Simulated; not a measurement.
# TaBi, a composed functional: a self-consistent calculation at fixed positions

Program: an electronic-structure code (development build), plane waves with its own PAW datasets. The cell is a known structure type with other elements put in, at an estimated volume. It was generated, and needn't be a real material.

## Input

Lengths are in Å, energies in eV and positions fractional. Keys for the starting density, mixing and convergence are left out.

```yaml
crystal:
  lattice:
    - [0.0, 2.931412, 2.931412]
    - [2.931412, 0.0, 2.931412]
    - [2.931412, 2.931412, 0.0]
  atoms:
    - { symbol: Ta, position: [0.0, 0.0, 0.0] }
    - { symbol: Bi, position: [0.5, 0.5, 0.5] }
kpoints:
  mp_grid: { grid: [5, 5, 5], shift: [0.0, 0.0, 0.0] }
magnetization:
  spin_polarized: false
scf:
  occupations: { method: fermi_dirac }
  lower_state_search: "off"
hamiltonian:
  pseudopotentials: { kind: paw }
  xc:
    exchange: { pbe: { weight: 1.0, kappa: 1.1, mu: 0.1945 } }
    correlation: pbe
basis:
  ecutwfc: 420
```

## Result

- Free energy: -22259.5126 eV per cell, -11129.7563 eV per atom (its zero depends on the PAW datasets)
- Energy extrapolated to zero smearing: -22259.4551 eV per cell
- Valence electrons: 28
- k-points at the start of the run: 10
- Spin: not polarised

Electrons near each atom are the smooth valence density's integral over a sphere (radii in Å: Ta 1.40, Bi 1.40). The spheres may overlap, only waves up to 11 Å⁻¹ are summed, and the values aren't ionic charges.

| Atom | Electrons |
|---|---|
| Ta 1 | 10.99 |
| Bi 2 | 13.08 |

Long-wave Fourier components of the smooth valence density, as its integral over the cell times exp(-iG·r), in electrons:

| h k l | d, Å | Re | Im |
|---|---|---|---|
| 0 0 1 | 3.385 | -1.51 | 0.00 |
| 0 1 0 | 3.385 | -1.51 | 0.00 |
| 1 0 0 | 3.385 | -1.51 | 0.00 |
| 1 1 1 | 3.385 | -1.51 | 0.00 |
| 0 1 1 | 2.931 | 13.9 | 0.00 |
| 1 0 1 | 2.931 | 13.9 | 0.00 |
| 1 1 0 | 2.931 | 13.9 | 0.00 |
| 0 1 -1 | 2.073 | 8.38 | 0.00 |
| 1 0 -1 | 2.073 | 8.38 | 0.00 |
| 1 1 2 | 2.073 | 8.38 | 0.00 |
| 1 2 1 | 2.073 | 8.38 | 0.00 |
| 1 -1 0 | 2.073 | 8.38 | 0.00 |
| 2 1 1 | 2.073 | 8.38 | 0.00 |
| 0 1 2 | 1.768 | -0.69 | 0.00 |

This state isn't known to be the ground state.
